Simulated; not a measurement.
# Ni2Se2Tl, B3LYP: a self-consistent calculation at fixed positions

Program: an electronic-structure code (development build), plane waves with its own PAW datasets. The cell matches entry 1538748 of the Crystallography Open Database, at 0.995 times its volume per atom.

## Input

Lengths are in Å, energies in eV and positions fractional. Keys for the starting density, mixing and convergence are left out.

```yaml
crystal:
  lattice:
    - [0.0, 3.859102, 0.0]
    - [3.859102, 0.0, 0.0]
    - [1.929551, 1.929551, -6.693036]
  atoms:
    - { symbol: Ni, position: [0.75, 0.25, 0.5] }
    - { symbol: Ni, position: [0.25, 0.75, 0.5] }
    - { symbol: Se, position: [0.36, 0.36, 0.28] }
    - { symbol: Se, position: [0.64, 0.64, 0.72] }
    - { symbol: Tl, position: [0.0, 0.0, 0.0] }
kpoints:
  mp_grid: { grid: [3, 3, 2], shift: [0, 0, 0] }
magnetization:
  spin_polarized: false
scf:
  occupations: { method: fermi_dirac }
hamiltonian:
  pseudopotentials: { kind: paw }
  xc: b3lyp
basis:
  ecutwfc: 420
```

## Result

The hybrid ran on the mesh above. Its free energy and density were then corrected to a 5×5×3 mesh, by adding the change that a BLYP run showed between the two meshes.

- Free energy: -34109.5125 eV per cell, -6821.9025 eV per atom (its zero depends on the PAW datasets)
- Valence electrons: 81
- k-points at the start of the run: 8
- Spin: not polarised

Electrons near each atom are the smooth valence density's integral over a sphere (radii in Å: Ni 1.38, Se 1.40, Tl 1.40). The spheres may overlap, only waves up to 11 Å⁻¹ are summed, and the values aren't ionic charges.

| Atom | Electrons |
|---|---|
| Ni 1 | 17.72 |
| Ni 2 | 17.72 |
| Se 3 | 15.10 |
| Se 4 | 15.10 |
| Tl 5 | 11.21 |

Long-wave Fourier components of the smooth valence density, as the integral over the cell of the density times exp(-iG·r), in electrons:

| h k l | d, Å | Re | Im |
|---|---|---|---|
| 0 0 1 | 6.693 | -28.1 | 0.00 |
| 0 1 0 | 3.708 | -7.27 | 0.00 |
| 0 1 1 | 3.708 | -7.25 | 0.00 |
| 1 0 0 | 3.708 | -7.27 | 0.00 |
| 1 0 1 | 3.708 | -7.25 | 0.00 |
| 0 0 2 | 3.346 | 14.8 | 0.00 |
| 0 1 2 | 2.919 | 25.4 | 0.00 |
| 0 1 -1 | 2.919 | 25.4 | 0.00 |
| 1 0 2 | 2.919 | 25.4 | 0.00 |
| 1 0 -1 | 2.919 | 25.4 | 0.00 |
| 1 1 1 | 2.729 | 0.57 | 0.00 |
| 1 -1 0 | 2.729 | 0.61 | 0.00 |
| 1 1 0 | 2.527 | 27.0 | 0.00 |
| 1 1 2 | 2.527 | 27.0 | 0.00 |

This state isn't known to be the ground state. Spin polarisation was switched off, and a magnetic state may lie much lower.
